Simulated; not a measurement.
# O4F4H4Pb4, a composed functional: a self-consistent calculation at fixed positions

Program: an electronic-structure code (development build), plane waves with its own PAW datasets. The cell is a known structure type with other elements put in, at an estimated volume. It was generated, and needn't be a real material.

## Input

Lengths are in Å, energies in eV and positions fractional. Keys for the starting density, mixing and convergence are left out.

```yaml
crystal:
  lattice:
    - [5.066742, 0.0, 0.0]
    - [0.0, 6.043746, 0.0]
    - [0.0, 0.0, 7.000332]
  atoms:
    - { symbol: O, position: [0.5348, 0.0965, 0.1222] }
    - { symbol: O, position: [0.9652, 0.9035, 0.6222] }
    - { symbol: O, position: [0.0348, 0.4035, 0.8778] }
    - { symbol: O, position: [0.4652, 0.5965, 0.3778] }
    - { symbol: F, position: [0.4099, 0.1076, 0.6233] }
    - { symbol: F, position: [0.0901, 0.8924, 0.1233] }
    - { symbol: F, position: [0.9099, 0.3924, 0.3767] }
    - { symbol: F, position: [0.5901, 0.6076, 0.8767] }
    - { symbol: H, position: [0.3565, 0.0076, 0.1305] }
    - { symbol: H, position: [0.1435, 0.9924, 0.6305] }
    - { symbol: H, position: [0.8565, 0.4924, 0.8695] }
    - { symbol: H, position: [0.6435, 0.5076, 0.3695] }
    - { symbol: Pb, position: [0.2459, 0.5066, 0.6159] }
    - { symbol: Pb, position: [0.2541, 0.4934, 0.1159] }
    - { symbol: Pb, position: [0.7459, 0.9934, 0.3841] }
    - { symbol: Pb, position: [0.7541, 0.0066, 0.8841] }
kpoints:
  mp_grid: { grid: [4, 3, 3], shift: [0.0, 0.5, 0.0] }
magnetization:
  spin_polarized: false
scf:
  occupations: { method: fermi_dirac }
  lower_state_search: "off"
hamiltonian:
  pseudopotentials: { kind: paw }
  xc: { exchange: { b88: 0.33, rpbe: 0.67 }, correlation: lyp }
basis:
  ecutwfc: 420
```

## Result

- Free energy: -53247.6980 eV per cell, -3327.9811 eV per atom (its zero depends on the PAW datasets)
- Energy extrapolated to zero smearing: -53247.6979 eV per cell
- Valence electrons: 112
- k-points at the start of the run: 12
- Spin: not polarised

Electrons near each atom are the smooth valence density's integral over a sphere (radii in Å: O 0.95, F 0.96, H 0.66, Pb 1.40). The spheres may overlap, only waves up to 11 Å⁻¹ are summed, and the values aren't ionic charges.

| Atom | Electrons |
|---|---|
| O 1 | 5.89 |
| O 2 | 5.89 |
| O 3 | 5.89 |
| O 4 | 5.89 |
| F 5 | 6.70 |
| F 6 | 6.70 |
| F 7 | 6.70 |
| F 8 | 6.70 |
| H 9 | 0.89 |
| H 10 | 0.89 |
| H 11 | 0.89 |
| H 12 | 0.89 |
| Pb 13 | 12.07 |
| Pb 14 | 12.07 |
| Pb 15 | 12.07 |
| Pb 16 | 12.07 |

Long-wave Fourier components of the smooth valence density, as its integral over the cell times exp(-iG·r), in electrons:

| h k l | d, Å | Re | Im |
|---|---|---|---|
| 0 1 1 | 4.575 | 0.00 | 1.06 |
| 0 1 -1 | 4.575 | 0.00 | 1.06 |
| 1 0 1 | 4.104 | 0.00 | 1.61 |
| 1 0 -1 | 4.104 | 0.00 | -1.61 |
| 1 1 0 | 3.883 | 0.00 | 28.5 |
| 1 -1 0 | 3.883 | 0.00 | 28.5 |
| 0 0 2 | 3.500 | 4.84 | 0.00 |
| 1 1 1 | 3.396 | -0.64 | -6.16 |
| 1 1 -1 | 3.396 | -0.64 | 6.16 |
| 1 -1 1 | 3.396 | -0.64 | 6.16 |
| 1 -1 -1 | 3.396 | -0.64 | -6.16 |
| 0 1 2 | 3.029 | 0.00 | -4.37 |
| 0 1 -2 | 3.029 | 0.00 | 4.37 |
| 0 2 0 | 3.022 | 43.4 | 0.00 |

This state isn't known to be the ground state.
